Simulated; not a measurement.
# Rb4Cu4O4, PBE +U: a self-consistent calculation at fixed positions

Program: an electronic-structure code (development build), plane waves with its own PAW datasets. The cell matches entry 1527532 of the Crystallography Open Database, at 0.968 times its volume per atom.

## Input

Lengths are in Å, energies in eV and positions fractional. Keys for the starting density, mixing and convergence are left out.

```yaml
crystal:
  lattice:
    - [-4.72873338, 4.72873338, 2.87384319]
    - [4.72873338, -4.72873338, 2.87384319]
    - [4.72873338, 4.72873338, -2.87384319]
  atoms:
    - { symbol: Rb, position: [0.25, 0.43, 0.18] }
    - { symbol: Rb, position: [0.57, 0.75, 0.82] }
    - { symbol: Rb, position: [0.25, 0.07, 0.82] }
    - { symbol: Rb, position: [0.93, 0.75, 0.18] }
    - { symbol: Cu, position: [0.897, 0.1, 0.497] }
    - { symbol: Cu, position: [0.9, 0.397, 0.797] }
    - { symbol: Cu, position: [0.603, 0.4, 0.503] }
    - { symbol: Cu, position: [0.6, 0.103, 0.203] }
    - { symbol: O, position: [0.75, 0.93, 0.18] }
    - { symbol: O, position: [0.07, 0.25, 0.82] }
    - { symbol: O, position: [0.75, 0.57, 0.82] }
    - { symbol: O, position: [0.43, 0.25, 0.18] }
kpoints:
  mp_grid: { grid: [4, 4, 3], shift: [0.0, 0.0, 0.5] }
magnetization:
  spin_polarized: true
scf:
  occupations: { method: fermi_dirac }
hamiltonian:
  pseudopotentials: { kind: paw }
  xc: pbe
  hubbard:
    projectors: all-electron-ortho-atomic
    sites: [{ species: Cu, l: d, u_eff: 1.28 }]
basis:
  ecutwfc: 420
```

## Result

- Free energy: -41835.4168 eV per cell, -3486.2847 eV per atom (its zero depends on the PAW datasets)
- Energy extrapolated to zero smearing: -41835.4167 eV per cell
- Valence electrons: 136
- k-points at the start of the run: 26
- Spin: collinear, with every site's spin moment under 0.01 μB

Electrons near each atom are the smooth valence density's integral over a sphere (radii in Å: Rb 1.40, Cu 1.40, O 0.95). The spheres may overlap, only waves up to 11 Å⁻¹ are summed, and the values aren't ionic charges.

| Atom | Electrons |
|---|---|
| Rb 1 | 7.60 |
| Rb 2 | 7.60 |
| Rb 3 | 7.60 |
| Rb 4 | 7.60 |
| Cu 5 | 18.25 |
| Cu 6 | 18.25 |
| Cu 7 | 18.25 |
| Cu 8 | 18.25 |
| O 9 | 5.55 |
| O 10 | 5.55 |
| O 11 | 5.55 |
| O 12 | 5.55 |

Long-wave Fourier components of the smooth valence density, as the integral over the cell of the density times exp(-iG·r), in electrons:

| h k l | d, Å | Re | Im |
|---|---|---|---|
| 1 -1 0 | 6.687 | -2.60 | 0.00 |
| 0 0 1 | 6.687 | -2.60 | 0.00 |
| 1 0 -1 | 4.912 | 0.00 | -39.5 |
| 0 1 0 | 4.912 | 0.00 | -39.5 |
| 0 1 -1 | 4.912 | 0.00 | 39.5 |
| 1 0 0 | 4.912 | 0.00 | 39.5 |
| 1 -1 -1 | 4.729 | -11.0 | 0.00 |
| 1 -1 1 | 4.729 | -11.0 | 0.00 |
| 0 1 1 | 3.407 | 0.00 | -11.1 |
| 0 1 -2 | 3.407 | 0.00 | 9.94 |
| 1 0 -2 | 3.407 | 0.00 | -11.1 |
| 1 -2 0 | 3.407 | 0.00 | 9.94 |
| 1 -2 1 | 3.407 | 0.00 | -11.1 |
| 2 -1 0 | 3.407 | 0.00 | 11.1 |

This state isn't known to be the ground state.
